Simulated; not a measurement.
# Ir4Er4Si4, a composed functional +U: a self-consistent calculation at fixed positions

Program: an electronic-structure code (development build), plane waves with its own PAW datasets. The cell is strained, with displaced atoms. It was generated, and needn't be a real material.

## Input

Lengths are in Å, energies in eV and positions fractional. Keys for the starting density, mixing and convergence are left out.

```yaml
crystal:
  lattice:
    - [6.627013, 0.012643, 0.00777]
    - [0.007812, 4.053192, -0.072881]
    - [0.008595, -0.130471, 7.341019]
  atoms:
    - { symbol: Ir, position: [0.335994, 0.256671, 0.443527] }
    - { symbol: Ir, position: [0.168864, 0.734923, 0.935037] }
    - { symbol: Ir, position: [0.85214, 0.2921, 0.073218] }
    - { symbol: Ir, position: [0.668037, 0.725295, 0.565358] }
    - { symbol: Er, position: [0.972379, 0.231827, 0.686205] }
    - { symbol: Er, position: [0.482506, 0.74545, 0.176274] }
    - { symbol: Er, position: [0.5012, 0.228284, 0.835902] }
    - { symbol: Er, position: [0.002612, 0.782234, 0.300805] }
    - { symbol: Si, position: [0.205234, 0.261986, 0.111296] }
    - { symbol: Si, position: [0.292754, 0.74459, 0.633816] }
    - { symbol: Si, position: [0.687419, 0.213819, 0.391845] }
    - { symbol: Si, position: [0.797572, 0.77112, 0.904921] }
kpoints:
  mp_grid: { grid: [3, 5, 3], shift: [0.0, 0.5, 0.5] }
magnetization:
  spin_polarized: false
scf:
  occupations: { method: fermi_dirac }
hamiltonian:
  pseudopotentials: { kind: paw }
  xc: { exchange: r2scan, correlation: pbe }
  hubbard:
    projectors: all-electron-ortho-atomic
    sites:
      - { species: Er, l: f, u_eff: 3.95 }
      - { species: Ir, l: d, u_eff: 2.19 }
basis:
  ecutwfc: 500
```

## Result

- Free energy: -98720.5297 eV per cell, -8226.7108 eV per atom (its zero depends on the PAW datasets)
- Energy extrapolated to zero smearing: -98720.3592 eV per cell
- Valence electrons: 172
- k-points at the start of the run: 23
- Spin: not polarised

Electrons near each atom are the smooth valence density's integral over a sphere (radii in Å: Ir 1.40, Er 1.40, Si 1.40). The spheres may overlap, only waves up to 11 Å⁻¹ are summed, and the values aren't ionic charges.

| Atom | Electrons |
|---|---|
| Ir 1 | 16.30 |
| Ir 2 | 16.49 |
| Ir 3 | 16.45 |
| Ir 4 | 16.31 |
| Er 5 | 20.23 |
| Er 6 | 20.31 |
| Er 7 | 20.27 |
| Er 8 | 20.29 |
| Si 9 | 4.08 |
| Si 10 | 3.86 |
| Si 11 | 3.96 |
| Si 12 | 3.94 |

Eigenvalues of the Hubbard occupation matrices (for one spin):

- Ir 1 5d: 0.78 0.79 0.82 0.85 0.85
- Ir 2 5d: 0.76 0.80 0.82 0.84 0.85
- Ir 3 5d: 0.77 0.80 0.82 0.84 0.86
- Ir 4 5d: 0.78 0.79 0.83 0.83 0.86
- Er 5 4f: 0.01 0.88 0.97 0.98 0.99 1.00 1.00
- Er 6 4f: 0.01 0.91 0.96 0.97 0.99 0.99 0.99
- Er 7 4f: 0.01 0.93 0.96 0.97 0.99 0.99 1.00
- Er 8 4f: 0.01 0.87 0.98 0.99 0.99 0.99 1.00

Long-wave Fourier components of the smooth valence density, as its integral over the cell times exp(-iG·r), in electrons:

| h k l | d, Å | Re | Im |
|---|---|---|---|
| 0 0 1 | 7.338 | 5.03 | -1.14 |
| 1 0 0 | 6.627 | 0.77 | 0.03 |
| 1 0 1 | 4.924 | -5.59 | -4.50 |
| 1 0 -1 | 4.912 | 2.42 | -1.75 |
| 0 1 0 | 4.051 | 0.76 | 0.20 |
| 0 0 2 | 3.669 | -8.66 | -2.53 |
| 0 1 -1 | 3.602 | -38.2 | 0.25 |
| 0 1 1 | 3.494 | 32.7 | 2.64 |
| 1 1 0 | 3.462 | 5.85 | -2.14 |
| 1 -1 0 | 3.450 | -1.90 | -0.95 |
| 2 0 0 | 3.313 | 36.2 | 9.20 |
| 1 0 2 | 3.213 | 15.6 | -6.08 |
| 1 0 -2 | 3.206 | -28.8 | 2.42 |
| 1 1 -1 | 3.167 | 23.7 | 2.45 |

This state isn't known to be the ground state.
